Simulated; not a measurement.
# Ag2Se2K2, PBE: a self-consistent calculation at fixed positions

Program: an electronic-structure code (development build), plane waves with its own PAW datasets. The cell is strained, with displaced atoms. It was generated, and needn't be a real material.

## Input

Lengths are in Å, energies in eV and positions fractional. Keys for the starting density, mixing and convergence are left out.

```yaml
crystal:
  lattice:
    - [4.508612, 0.035986, -0.007013]
    - [0.035986, 4.485516, 0.000274]
    - [-0.011776, 0.00046, 7.561347]
  atoms:
    - { symbol: Ag, position: [0.993871, 0.986973, 0.986268] }
    - { symbol: Ag, position: [0.536906, 0.549323, 0.987293] }
    - { symbol: Se, position: [0.947522, 0.476456, 0.206518] }
    - { symbol: Se, position: [0.470948, 0.036435, 0.815734] }
    - { symbol: K, position: [0.021628, 0.492518, 0.648841] }
    - { symbol: K, position: [0.467308, 0.993223, 0.341963] }
kpoints:
  mp_grid: { grid: [4, 4, 3], shift: [0.0, 0.5, 0.0] }
magnetization:
  spin_polarized: false
scf:
  occupations: { method: fermi_dirac }
  lower_state_search: "off"
hamiltonian:
  pseudopotentials: { kind: paw }
  xc: pbe
basis:
  ecutwfc: 420
```

## Result

- Free energy: -29198.3317 eV per cell, -4866.3886 eV per atom (its zero depends on the PAW datasets)
- Energy extrapolated to zero smearing: -29198.3313 eV per cell
- Valence electrons: 88
- k-points at the start of the run: 24
- Spin: not polarised

Electrons near each atom are the smooth valence density's integral over a sphere (radii in Å: Ag 1.40, Se 1.40, K 1.40). The spheres may overlap, only waves up to 11 Å⁻¹ are summed, and the values aren't ionic charges.

| Atom | Electrons |
|---|---|
| Ag 1 | 18.11 |
| Ag 2 | 18.17 |
| Se 3 | 15.07 |
| Se 4 | 15.15 |
| K 5 | 7.86 |
| K 6 | 7.85 |

Long-wave Fourier components of the smooth valence density, as the integral over the cell of the density times exp(-iG·r), in electrons:

| h k l | d, Å | Re | Im |
|---|---|---|---|
| 0 0 1 | 7.561 | 36.3 | 1.91 |
| 1 0 0 | 4.508 | 0.03 | 3.85 |
| 0 1 0 | 4.485 | 0.46 | 1.02 |
| 1 0 -1 | 3.877 | -7.02 | 18.1 |
| 1 0 1 | 3.867 | 3.66 | -7.57 |
| 0 1 1 | 3.858 | 3.29 | 17.4 |
| 0 1 -1 | 3.857 | 1.66 | -9.31 |
| 0 0 2 | 3.781 | 5.13 | 7.28 |
| 1 1 0 | 3.205 | -7.55 | -10.8 |
| 1 -1 0 | 3.154 | -5.69 | -6.02 |
| 1 1 -1 | 2.953 | 28.0 | -6.95 |
| 1 1 1 | 2.949 | 15.6 | -4.32 |
| 1 -1 -1 | 2.914 | 22.8 | -5.25 |
| 1 -1 1 | 2.909 | 24.1 | 1.50 |

This state isn't known to be the ground state.
